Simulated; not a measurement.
# I2Ca2H2, r2SCAN: a self-consistent calculation at fixed positions

Program: an electronic-structure code (development build), plane waves with its own PAW datasets. The cell is a known structure type with other elements put in, at an estimated volume. It was generated, and needn't be a real material.

## Input

Lengths are in Å, energies in eV and positions fractional. Keys for the starting density, mixing and convergence are left out.

```yaml
crystal:
  lattice:
    - [4.566513, 0.0, 0.0]
    - [0.0, 4.566513, 0.0]
    - [0.0, 0.0, 7.506278]
  atoms:
    - { symbol: I, position: [0.25, 0.25, 0.6578] }
    - { symbol: I, position: [0.75, 0.75, 0.3422] }
    - { symbol: Ca, position: [0.25, 0.25, 0.1767] }
    - { symbol: Ca, position: [0.75, 0.75, 0.8233] }
    - { symbol: H, position: [0.75, 0.25, 0.0] }
    - { symbol: H, position: [0.25, 0.75, 0.0] }
kpoints:
  mp_grid: { grid: [4, 4, 3], shift: [0.5, 0.5, 0.0] }
magnetization:
  spin_polarized: false
scf:
  occupations: { method: fermi_dirac, width: 0.0206 }
  lower_state_search: "off"
hamiltonian:
  pseudopotentials: { kind: paw }
  xc: r2scan
basis:
  ecutwfc: 500
```

## Result

- Free energy: -18738.0384 eV per cell, -3123.0064 eV per atom (its zero depends on the PAW datasets)
- Energy extrapolated to zero smearing: -18738.0384 eV per cell
- Valence electrons: 56
- k-points at the start of the run: 6
- Spin: not polarised

Electrons near each atom are the smooth valence density's integral over a sphere (radii in Å: I 1.40, Ca 1.40, H 0.66). The spheres may overlap, only waves up to 11 Å⁻¹ are summed, and the values aren't ionic charges.

| Atom | Electrons |
|---|---|
| I 1 | 15.14 |
| I 2 | 15.14 |
| Ca 3 | 8.22 |
| Ca 4 | 8.22 |
| H 5 | 0.61 |
| H 6 | 0.61 |

Long-wave Fourier components of the smooth valence density, as its integral over the cell times exp(-iG·r), in electrons:

| h k l | d, Å | Re | Im |
|---|---|---|---|
| 0 0 1 | 7.506 | -7.18 | 0.00 |
| 0 1 1 | 3.901 | 8.73 | 0.00 |
| 0 1 -1 | 3.901 | -8.73 | 0.00 |
| 1 0 1 | 3.901 | 8.73 | 0.00 |
| 1 0 -1 | 3.901 | -8.73 | 0.00 |
| 0 0 2 | 3.753 | -15.6 | 0.00 |
| 1 1 0 | 3.229 | -31.5 | 0.00 |
| 1 -1 0 | 3.229 | 31.5 | 0.00 |
| 1 1 1 | 2.966 | 7.69 | 0.00 |
| 1 1 -1 | 2.966 | 7.69 | 0.00 |
| 1 -1 1 | 2.966 | -7.69 | 0.00 |
| 1 -1 -1 | 2.966 | -7.69 | 0.00 |
| 0 1 2 | 2.900 | -26.6 | 0.00 |
| 0 1 -2 | 2.900 | 26.6 | 0.00 |

This state isn't known to be the ground state.
